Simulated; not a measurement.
# Cs3Se2O8H, PBE: a self-consistent calculation at fixed positions

Program: an electronic-structure code (development build), plane waves with its own PAW datasets. The cell is strained, with displaced atoms. It was generated, and needn't be a real material.

## Input

Lengths are in Å, energies in eV and positions fractional. Keys for the starting density, mixing and convergence are left out.

```yaml
crystal:
  lattice:
    - [5.250391, 3.003226, -0.015598]
    - [5.384616, -3.232313, -0.109035]
    - [3.227365, -0.181847, -7.685761]
  atoms:
    - { symbol: Cs, position: [0.995327, 0.998553, 0.003031] }
    - { symbol: Cs, position: [0.196109, 0.197834, 0.385107] }
    - { symbol: Cs, position: [0.802283, 0.794995, 0.601511] }
    - { symbol: Se, position: [0.434898, 0.432227, 0.758108] }
    - { symbol: Se, position: [0.565666, 0.573961, 0.236227] }
    - { symbol: O, position: [0.703853, 0.269893, 0.306724] }
    - { symbol: O, position: [0.719715, 0.302039, 0.687744] }
    - { symbol: O, position: [0.303766, 0.723995, 0.694395] }
    - { symbol: O, position: [0.279793, 0.693079, 0.307654] }
    - { symbol: O, position: [0.388689, 0.402832, 0.979072] }
    - { symbol: O, position: [0.622658, 0.604506, 0.018231] }
    - { symbol: O, position: [0.275236, 0.302436, 0.731229] }
    - { symbol: O, position: [0.719474, 0.708808, 0.268735] }
    - { symbol: H, position: [0.490599, 0.510283, 0.991085] }
kpoints:
  mp_grid: { grid: [4, 4, 3], shift: [0.0, 0.5, 0.0] }
magnetization:
  spin_polarized: false
scf:
  occupations: { method: fermi_dirac }
  lower_state_search: "off"
hamiltonian:
  pseudopotentials: { kind: paw }
  xc: pbe
basis:
  ecutwfc: 420
```

## Result

- Free energy: -32502.1042 eV per cell, -2321.5789 eV per atom (its zero depends on the PAW datasets)
- Energy extrapolated to zero smearing: -32502.1042 eV per cell
- Valence electrons: 108
- k-points at the start of the run: 24
- Spin: not polarised

Electrons near each atom are the smooth valence density's integral over a sphere (radii in Å: Cs 1.40, Se 1.40, O 0.95, H 0.66). The spheres may overlap, only waves up to 11 Å⁻¹ are summed, and the values aren't ionic charges.

| Atom | Electrons |
|---|---|
| Cs 1 | 6.72 |
| Cs 2 | 6.72 |
| Cs 3 | 6.71 |
| Se 4 | 19.12 |
| Se 5 | 18.83 |
| O 6 | 5.81 |
| O 7 | 5.99 |
| O 8 | 5.92 |
| O 9 | 5.99 |
| O 10 | 5.84 |
| O 11 | 5.81 |
| O 12 | 5.78 |
| O 13 | 5.76 |
| H 14 | 0.81 |

Long-wave Fourier components of the smooth valence density, as its integral over the cell times exp(-iG·r), in electrons:

| h k l | d, Å | Re | Im |
|---|---|---|---|
| 0 0 1 | 7.645 | 0.65 | -0.50 |
| 0 1 0 | 5.318 | -32.8 | 0.88 |
| 1 0 0 | 5.184 | -31.0 | 0.57 |
| 1 1 1 | 5.140 | -16.7 | 0.36 |
| 0 1 1 | 4.963 | 9.32 | -0.75 |
| 1 1 0 | 4.877 | 28.4 | -0.23 |
| 1 0 1 | 4.720 | 9.78 | -0.37 |
| 1 0 -1 | 3.961 | -20.3 | 0.57 |
| 0 1 -1 | 3.942 | -20.6 | 1.43 |
| 1 1 2 | 3.838 | -16.8 | -0.24 |
| 0 0 2 | 3.822 | -31.9 | -0.78 |
| 0 1 2 | 3.534 | 31.0 | 1.01 |
| 1 1 -1 | 3.526 | 29.5 | -0.96 |
| 1 0 2 | 3.394 | 30.5 | 1.73 |

This state isn't known to be the ground state.
